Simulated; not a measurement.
# DyPd2In, a composed functional +U: a self-consistent calculation at fixed positions

Program: an electronic-structure code (development build), plane waves with its own PAW datasets. The cell is a known structure type with other elements put in, at an estimated volume. It was generated, and needn't be a real material.

## Input

Lengths are in Å, energies in eV and positions fractional. Keys for the starting density, mixing and convergence are left out.

```yaml
crystal:
  lattice:
    - [0.0, 3.272957, 3.272957]
    - [3.272957, 0.0, 3.272957]
    - [3.272957, 3.272957, 0.0]
  symmetry: { detect: false, time_reversal: true }
  atoms:
    - { symbol: Dy, position: [0.0, 0.0, 0.0] }
    - { symbol: Pd, position: [0.25, 0.25, 0.25] }
    - { symbol: Pd, position: [0.75, 0.75, 0.75] }
    - { symbol: In, position: [0.5, 0.5, 0.5] }
kpoints:
  mp_grid: { grid: [5, 5, 5], shift: [0.0, 0.0, 0.0] }
magnetization:
  spin_polarized: false
scf:
  occupations: { method: methfessel_paxton, width: 0.0804 }
hamiltonian:
  pseudopotentials: { kind: paw }
  xc: { exchange: b88, correlation: vwn5 }
  hubbard:
    projectors: all-electron-ortho-atomic
    sites: [{ species: Dy, l: f, u: 7.03, j: 0.55 }]
basis:
  ecutwfc: 420
```

## Result

- Free energy: -30469.0946 eV per cell, -7617.2736 eV per atom (its zero depends on the PAW datasets)
- Energy extrapolated to zero smearing: -30469.0948 eV per cell
- Valence electrons: 69
- k-points at the start of the run: 63
- Spin: not polarised

Electrons near each atom are the smooth valence density's integral over a sphere (radii in Å: Dy 1.40, Pd 1.40, In 1.40). The spheres may overlap, only waves up to 11 Å⁻¹ are summed, and the values aren't ionic charges.

| Atom | Electrons |
|---|---|
| Dy 1 | 18.26 |
| Pd 2 | 17.50 |
| Pd 3 | 17.50 |
| In 4 | 11.66 |

Eigenvalues of the Hubbard occupation matrices (for one spin):

- Dy 1 4f: 0.00 0.00 0.97 0.98 0.99 0.99 1.00

Long-wave Fourier components of the smooth valence density, as the integral over the cell of the density times exp(-iG·r), in electrons:

| h k l | d, Å | Re | Im |
|---|---|---|---|
| 0 0 1 | 3.779 | 5.71 | 0.00 |
| 0 1 0 | 3.779 | 5.72 | 0.00 |
| 1 0 0 | 3.779 | 5.71 | 0.00 |
| 1 1 1 | 3.779 | 5.72 | 0.00 |
| 0 1 1 | 3.273 | -3.29 | 0.00 |
| 1 0 1 | 3.273 | -3.28 | 0.00 |
| 1 1 0 | 3.273 | -3.29 | 0.00 |
| 0 1 -1 | 2.314 | 34.2 | 0.00 |
| 1 0 -1 | 2.314 | 34.1 | 0.00 |
| 1 1 2 | 2.314 | 34.2 | 0.00 |
| 1 -1 0 | 2.314 | 34.2 | 0.00 |
| 1 2 1 | 2.314 | 34.2 | 0.00 |
| 2 1 1 | 2.314 | 34.2 | 0.00 |
| 0 1 2 | 1.974 | 3.96 | 0.00 |

This state isn't known to be the ground state. Spin polarisation was switched off, and a magnetic state may lie much lower.
